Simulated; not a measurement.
# Ti2Si2H2, a composed functional: a self-consistent calculation at fixed positions

Program: an electronic-structure code (development build), plane waves with its own PAW datasets. The cell is a known structure type with other elements put in, then strained and with its atoms displaced. It was generated, and needn't be a real material.

## Input

Lengths are in Å, energies in eV and positions fractional. Keys for the starting density, mixing and convergence are left out.

```yaml
crystal:
  lattice:
    - [3.530405, -0.000332, 0.002456]
    - [-0.000332, 3.533083, -0.000323]
    - [0.004619, -0.000608, 6.642619]
  atoms:
    - { symbol: Ti, position: [0.746289, 0.313196, 0.003789] }
    - { symbol: Ti, position: [0.305676, 0.782474, 0.005014] }
    - { symbol: Si, position: [0.254116, 0.197955, 0.248604] }
    - { symbol: Si, position: [0.746791, 0.793106, 0.779942] }
    - { symbol: H, position: [0.25966, 0.327326, 0.659642] }
    - { symbol: H, position: [0.789084, 0.737163, 0.320466] }
kpoints:
  mp_grid: { grid: [5, 5, 3], shift: [0.5, 0.0, 0.5] }
magnetization:
  spin_polarized: false
scf:
  occupations: { method: fermi_dirac }
  lower_state_search: "off"
hamiltonian:
  pseudopotentials: { kind: paw }
  xc: { exchange: rpw86, correlation: vwn5 }
basis:
  ecutwfc: 420
```

## Result

- Free energy: -6436.9598 eV per cell, -1072.8266 eV per atom (its zero depends on the PAW datasets)
- Energy extrapolated to zero smearing: -6436.8881 eV per cell
- Valence electrons: 34
- k-points at the start of the run: 38
- Spin: not polarised

Electrons near each atom are the smooth valence density's integral over a sphere (radii in Å: Ti 1.40, Si 1.40, H 0.66). The spheres may overlap, only waves up to 11 Å⁻¹ are summed, and the values aren't ionic charges.

| Atom | Electrons |
|---|---|
| Ti 1 | 11.82 |
| Ti 2 | 11.94 |
| Si 3 | 3.54 |
| Si 4 | 3.79 |
| H 5 | 0.52 |
| H 6 | 0.54 |

Long-wave Fourier components of the smooth valence density, as its integral over the cell times exp(-iG·r), in electrons:

| h k l | d, Å | Re | Im |
|---|---|---|---|
| 0 0 1 | 6.643 | 21.1 | -0.69 |
| 0 1 0 | 3.533 | -0.95 | 0.60 |
| 1 0 0 | 3.530 | -3.04 | 0.48 |
| 0 0 2 | 3.321 | 12.6 | -0.45 |
| 0 1 -1 | 3.119 | 0.11 | 1.04 |
| 1 0 1 | 3.119 | -4.24 | 0.71 |
| 0 1 1 | 3.119 | -2.19 | 0.44 |
| 1 0 -1 | 3.116 | -1.59 | 0.92 |
| 1 -1 0 | 2.498 | -9.88 | -1.66 |
| 1 1 0 | 2.497 | 9.06 | -5.32 |
| 1 0 2 | 2.421 | -3.81 | 0.55 |
| 0 1 -2 | 2.420 | 0.06 | 0.02 |
| 0 1 2 | 2.420 | -2.59 | 0.46 |
| 1 0 -2 | 2.417 | -0.70 | 0.08 |

This state isn't known to be the ground state.
